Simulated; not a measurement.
# LuZrSi, r2SCAN: a self-consistent calculation at fixed positions

Program: an electronic-structure code (development build), plane waves with its own PAW datasets. The cell is a known structure type with other elements put in, at an estimated volume. It was generated, and needn't be a real material.

## Input

Lengths are in Å, energies in eV and positions fractional. Keys for the starting density, mixing and convergence are left out.

```yaml
crystal:
  lattice:
    - [4.156729, 0.0, 0.0]
    - [-2.078365, 3.599835, 0.0]
    - [0.0, 0.0, 4.063056]
  atoms:
    - { symbol: Lu, position: [0.6667, 0.3333, 0.5] }
    - { symbol: Zr, position: [0.0, 0.0, 0.0] }
    - { symbol: Si, position: [0.3333, 0.6667, 0.5] }
kpoints:
  mp_grid: { grid: [5, 5, 5], shift: [0.0, 0.0, 0.0] }
magnetization:
  spin_polarized: false
scf:
  occupations: { method: fermi_dirac }
  lower_state_search: "off"
hamiltonian:
  pseudopotentials: { kind: paw }
  xc: r2scan
basis:
  ecutwfc: 500
```

## Result

- Free energy: -19576.6975 eV per cell, -6525.5658 eV per atom (its zero depends on the PAW datasets)
- Energy extrapolated to zero smearing: -19576.6464 eV per cell
- Valence electrons: 41
- k-points at the start of the run: 27
- Spin: not polarised

Electrons near each atom are the smooth valence density's integral over a sphere (radii in Å: Lu 1.40, Zr 1.40, Si 1.40). The spheres may overlap, only waves up to 11 Å⁻¹ are summed, and the values aren't ionic charges.

| Atom | Electrons |
|---|---|
| Lu 1 | 23.47 |
| Zr 2 | 9.91 |
| Si 3 | 3.79 |

Long-wave Fourier components of the smooth valence density, as its integral over the cell times exp(-iG·r), in electrons:

| h k l | d, Å | Re | Im |
|---|---|---|---|
| 0 0 1 | 4.063 | -14.2 | 0.00 |
| 0 1 0 | 3.600 | -3.30 | -15.0 |
| 1 0 0 | 3.600 | -3.30 | 15.0 |
| 1 -1 0 | 3.600 | -3.32 | -15.0 |
| 0 1 1 | 2.694 | 13.5 | 13.2 |
| 0 1 -1 | 2.694 | 13.5 | 13.2 |
| 1 0 1 | 2.694 | 13.5 | -13.2 |
| 1 0 -1 | 2.694 | 13.5 | -13.2 |
| 1 -1 1 | 2.694 | 13.5 | 13.2 |
| 1 -1 -1 | 2.694 | 13.5 | 13.2 |
| 1 1 0 | 2.078 | 16.4 | 0.00 |
| 1 -2 0 | 2.078 | 16.4 | -0.01 |
| 2 -1 0 | 2.078 | 16.4 | -0.01 |
| 0 0 2 | 2.031 | 16.2 | 0.00 |

This state isn't known to be the ground state.
